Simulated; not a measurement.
# ZnAgF3, a composed functional: a self-consistent calculation at fixed positions

Program: an electronic-structure code (development build), plane waves with its own PAW datasets. The cell is strained, with displaced atoms. It was generated, and needn't be a real material.

## Input

Lengths are in Å, energies in eV and positions fractional. Keys for the starting density, mixing and convergence are left out.

```yaml
crystal:
  lattice:
    - [3.887567, -0.025323, -0.021035]
    - [-0.025323, 3.932837, -0.014403]
    - [-0.021035, -0.014403, 3.997627]
  atoms:
    - { symbol: Zn, position: [0.459224, 0.520421, 0.542727] }
    - { symbol: Ag, position: [0.954291, 0.991128, 0.076194] }
    - { symbol: F, position: [0.472098, 0.533989, 0.018125] }
    - { symbol: F, position: [0.965922, 0.467489, 0.443776] }
    - { symbol: F, position: [0.449643, 0.94573, 0.520964] }
kpoints:
  mp_grid: { grid: [3, 3, 3], shift: [0, 0, 0] }
magnetization:
  spin_polarized: false
scf:
  occupations: { method: fermi_dirac }
hamiltonian:
  pseudopotentials: { kind: paw }
  xc: { preset: r2scan0, exx: 0.094 }
basis:
  ecutwfc: 500
```

## Result

The hybrid ran on the mesh above. Its free energy and density were then corrected to a 5×5×5 mesh, by adding the change that an r2SCAN run showed between the two meshes.

- Free energy: -13358.1536 eV per cell, -2671.6307 eV per atom (its zero depends on the PAW datasets)
- Valence electrons: 52
- k-points at the start of the run: 14
- Spin: not polarised

Electrons near each atom are the smooth valence density's integral over a sphere (radii in Å: Zn 1.40, Ag 1.40, F 0.96). The spheres may overlap, only waves up to 11 Å⁻¹ are summed, and the values aren't ionic charges.

| Atom | Electrons |
|---|---|
| Zn 1 | 12.49 |
| Ag 2 | 17.75 |
| F 3 | 6.77 |
| F 4 | 6.77 |
| F 5 | 6.85 |

Long-wave Fourier components of the smooth valence density, as its integral over the cell times exp(-iG·r), in electrons:

| h k l | d, Å | Re | Im |
|---|---|---|---|
| 0 0 1 | 3.997 | -1.71 | -6.36 |
| 0 1 0 | 3.933 | -0.83 | 4.15 |
| 1 0 0 | 3.887 | -0.87 | 0.11 |
| 0 1 -1 | 2.814 | 13.7 | 4.63 |
| 1 0 -1 | 2.802 | 10.2 | 14.0 |
| 0 1 1 | 2.793 | 12.8 | -4.70 |
| 1 -1 0 | 2.783 | 13.5 | 7.89 |
| 1 0 1 | 2.772 | 15.3 | -4.58 |
| 1 1 0 | 2.747 | 15.5 | -0.53 |
| 1 -1 -1 | 2.287 | 14.8 | 3.32 |
| 1 -1 1 | 2.281 | 15.8 | -1.14 |
| 1 1 -1 | 2.277 | 12.5 | 8.44 |
| 1 1 1 | 2.251 | 14.4 | 4.41 |
| 0 0 2 | 1.999 | 21.4 | -9.68 |

This state isn't known to be the ground state.
